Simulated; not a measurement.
# Sn2Li5, PBE: a self-consistent calculation at fixed positions

Program: an electronic-structure code (development build), plane waves with its own PAW datasets. The cell is strained, with displaced atoms. It was generated, and needn't be a real material.

## Input

Lengths are in Å, energies in eV and positions fractional. Keys for the starting density, mixing and convergence are left out.

```yaml
crystal:
  lattice:
    - [2.371322, 4.158011, -0.018574]
    - [-2.403024, 4.176314, 0.046279]
    - [-0.079872, -2.755802, 6.751015]
  atoms:
    - { symbol: Sn, position: [0.090626, 0.044174, 0.207736] }
    - { symbol: Sn, position: [0.896244, 0.94238, 0.781522] }
    - { symbol: Li, position: [0.508484, 0.468774, 0.492488] }
    - { symbol: Li, position: [0.217724, 0.194585, 0.610054] }
    - { symbol: Li, position: [0.766362, 0.81126, 0.372089] }
    - { symbol: Li, position: [0.35123, 0.34807, 0.053787] }
    - { symbol: Li, position: [0.609402, 0.665488, 0.936126] }
kpoints:
  mp_grid: { grid: [5, 5, 3], shift: [0.0, 0.0, 0.0] }
magnetization:
  spin_polarized: false
scf:
  occupations: { method: fermi_dirac }
  lower_state_search: "off"
hamiltonian:
  pseudopotentials: { kind: paw }
  xc: pbe
basis:
  ecutwfc: 420
```

## Result

- Free energy: -13074.5095 eV per cell, -1867.7871 eV per atom (its zero depends on the PAW datasets)
- Energy extrapolated to zero smearing: -13074.4858 eV per cell
- Valence electrons: 43
- k-points at the start of the run: 38
- Spin: not polarised

Electrons near each atom are the smooth valence density's integral over a sphere (radii in Å: Sn 1.40, Li 1.40). The spheres may overlap, only waves up to 11 Å⁻¹ are summed, and the values aren't ionic charges.

| Atom | Electrons |
|---|---|
| Sn 1 | 12.28 |
| Sn 2 | 12.27 |
| Li 3 | 2.50 |
| Li 4 | 2.68 |
| Li 5 | 2.68 |
| Li 6 | 2.60 |
| Li 7 | 2.60 |

Long-wave Fourier components of the smooth valence density, as its integral over the cell times exp(-iG·r), in electrons:

| h k l | d, Å | Re | Im |
|---|---|---|---|
| 0 0 1 | 6.758 | 4.11 | 0.01 |
| 0 1 0 | 4.092 | 16.5 | 0.47 |
| 1 1 -1 | 4.077 | 15.3 | 0.57 |
| 1 0 0 | 4.030 | 12.1 | 0.46 |
| 1 1 0 | 3.863 | 9.15 | 1.09 |
| 1 0 -1 | 3.851 | 11.8 | -0.23 |
| 0 1 -1 | 3.809 | 7.68 | 0.75 |
| 0 0 2 | 3.379 | -11.2 | -0.70 |
| 0 1 1 | 3.256 | -1.40 | 0.44 |
| 1 1 -2 | 3.209 | -2.70 | -0.14 |
| 1 0 1 | 3.170 | -5.73 | -0.80 |
| 1 0 -2 | 2.922 | -5.78 | 0.23 |
| 1 1 1 | 2.916 | -7.90 | -1.17 |
| 0 1 -2 | 2.864 | -8.81 | -0.41 |

This state isn't known to be the ground state.
